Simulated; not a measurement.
# Li4O4, a composed functional: a self-consistent calculation at fixed positions

Program: an electronic-structure code (development build), plane waves with its own PAW datasets. The cell is strained, with displaced atoms. It was generated, and needn't be a real material.

## Input

Lengths are in Å, energies in eV and positions fractional. Keys for the starting density, mixing and convergence are left out.

```yaml
crystal:
  lattice:
    - [1.580272, 2.796758, -0.096314]
    - [-1.509638, 2.755977, 0.003315]
    - [-0.243216, -0.131076, 7.77496]
  atoms:
    - { symbol: Li, position: [0.324124, 0.332114, 0.247558] }
    - { symbol: Li, position: [0.666583, 0.660063, 0.753723] }
    - { symbol: Li, position: [0.995503, 0.988077, 0.001928] }
    - { symbol: Li, position: [0.980961, 0.012934, 0.493665] }
    - { symbol: O, position: [0.319791, 0.342722, 0.854153] }
    - { symbol: O, position: [0.666073, 0.666892, 0.349857] }
    - { symbol: O, position: [0.34679, 0.320291, 0.654006] }
    - { symbol: O, position: [0.672165, 0.671086, 0.149355] }
kpoints:
  mp_grid: { grid: [4, 4, 1], shift: [0, 0, 0] }
magnetization:
  spin_polarized: false
scf:
  occupations: { method: cold, width: 0.0234 }
hamiltonian:
  pseudopotentials: { kind: paw }
  xc:
    exchange: pbe
    correlation: pbe
    exx: [{ coeff: 0.384, omega: 0.706 }, { coeff: 0.133 }]
basis:
  ecutwfc: 420
```

## Result

The hybrid ran on the mesh above. Its free energy and density were then corrected to a 7×7×3 mesh, by adding the change that a PBE run showed between the two meshes.

- Free energy: -3088.1612 eV per cell, -386.0202 eV per atom (its zero depends on the PAW datasets)
- Valence electrons: 36
- k-points at the start of the run: 10
- Spin: not polarised

Electrons near each atom are the smooth valence density's integral over a sphere (radii in Å: Li 1.40, O 0.95). The spheres may overlap, only waves up to 11 Å⁻¹ are summed, and the values aren't ionic charges.

| Atom | Electrons |
|---|---|
| Li 1 | 4.20 |
| Li 2 | 4.19 |
| Li 3 | 3.21 |
| Li 4 | 3.15 |
| O 5 | 5.67 |
| O 6 | 5.68 |
| O 7 | 5.66 |
| O 8 | 5.67 |

Long-wave Fourier components of the smooth valence density, as its integral over the cell times exp(-iG·r), in electrons:

| h k l | d, Å | Re | Im |
|---|---|---|---|
| 0 0 1 | 7.760 | 0.37 | -0.12 |
| 0 0 2 | 3.880 | -6.13 | 0.29 |
| 1 1 0 | 2.775 | -6.90 | 0.24 |
| 1 0 0 | 2.724 | -6.23 | 0.30 |
| 0 1 0 | 2.669 | -6.16 | -0.02 |
| 1 1 -1 | 2.640 | 7.70 | 0.10 |
| 1 0 -1 | 2.630 | -7.77 | -0.17 |
| 0 0 3 | 2.587 | 0.06 | -0.30 |
| 1 1 1 | 2.586 | -8.14 | 0.45 |
| 0 1 1 | 2.554 | 7.58 | 0.17 |
| 1 0 1 | 2.515 | 7.96 | -0.68 |
| 0 1 -1 | 2.494 | -8.02 | 0.50 |
| 1 0 -2 | 2.308 | 6.58 | -0.16 |
| 1 1 -2 | 2.292 | 6.90 | 0.15 |

This state isn't known to be the ground state.
